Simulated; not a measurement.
# NS2Cl6Sb, PBE with spin-orbit coupling: a self-consistent calculation at fixed positions

Program: an electronic-structure code (development build), plane waves with its own PAW datasets. The cell is strained, with displaced atoms. It was generated, and needn't be a real material.

## Input

Lengths are in Å, energies in eV and positions fractional. Keys for the starting density, mixing and convergence are left out.

```yaml
crystal:
  lattice:
    - [-0.003806, 0.008086, 7.146717]
    - [4.700876, -4.030555, 3.566295]
    - [4.708767, 4.035318, -3.5713]
  atoms:
    - { symbol: "N", position: [0.991301, 0.500848, 0.507484] }
    - { symbol: S, position: [0.188821, 0.294566, 0.691777] }
    - { symbol: S, position: [0.819039, 0.660863, 0.329045] }
    - { symbol: Cl, position: [0.288607, 0.697, 0.292028] }
    - { symbol: Cl, position: [0.704838, 0.282728, 0.708073] }
    - { symbol: Sb, position: [0.998582, 0.003774, 0.992561] }
    - { symbol: Cl, position: [0.218552, 0.186823, 0.162981] }
    - { symbol: Cl, position: [0.238602, 0.825148, 0.833961] }
    - { symbol: Cl, position: [0.770559, 0.169803, 0.16857] }
    - { symbol: Cl, position: [0.76299, 0.81601, 0.834246] }
kpoints:
  mp_grid: { grid: [4, 3, 3], shift: [0.0, 0.5, 0.0] }
magnetization:
  noncollinear: true
  spin_orbit: true
scf:
  occupations: { method: fermi_dirac, width: 0.0147 }
hamiltonian:
  pseudopotentials: { kind: paw_fr }
  xc: pbe
basis:
  ecutwfc: 420
```

## Result

- Free energy: -15154.1954 eV per cell, -1515.4195 eV per atom (its zero depends on the PAW datasets)
- Energy extrapolated to zero smearing: -15154.1954 eV per cell
- Valence electrons: 74
- k-points at the start of the run: 19
- Spin: spinor wavefunctions, with every site's spin moment under 0.01 μB

Electrons near each atom are the smooth valence density's integral over a sphere (radii in Å: N 1.02, S 1.32, Cl 1.28, Sb 1.40). The spheres may overlap, only waves up to 11 Å⁻¹ are summed, and the values aren't ionic charges.

| Atom | Electrons |
|---|---|
| N 1 | 5.53 |
| S 2 | 5.58 |
| S 3 | 6.28 |
| Cl 4 | 6.19 |
| Cl 5 | 6.27 |
| Sb 6 | 13.41 |
| Cl 7 | 6.25 |
| Cl 8 | 6.26 |
| Cl 9 | 6.25 |
| Cl 10 | 6.21 |

Long-wave Fourier components of the smooth valence density, as its integral over the cell times exp(-iG·r), in electrons:

| h k l | d, Å | Re | Im |
|---|---|---|---|
| 0 0 1 | 6.130 | 13.1 | 1.11 |
| 0 1 0 | 6.124 | 11.5 | -1.03 |
| 1 0 -1 | 5.694 | 11.8 | -0.30 |
| 1 1 0 | 5.688 | 11.3 | -1.07 |
| 1 0 0 | 5.357 | 19.7 | 0.20 |
| 1 1 -1 | 5.345 | 18.7 | 0.28 |
| 0 1 1 | 4.705 | 22.3 | 1.25 |
| 0 1 -1 | 4.037 | 20.4 | -1.97 |
| 2 1 -1 | 3.573 | 11.2 | 1.32 |
| 1 -1 -1 | 3.535 | 12.1 | 0.69 |
| 1 1 1 | 3.535 | 13.0 | -0.33 |
| 1 0 -2 | 3.534 | 12.9 | 0.32 |
| 1 2 0 | 3.529 | 13.2 | -0.14 |
| 1 0 1 | 3.296 | 3.68 | -0.61 |

This state isn't known to be the ground state.
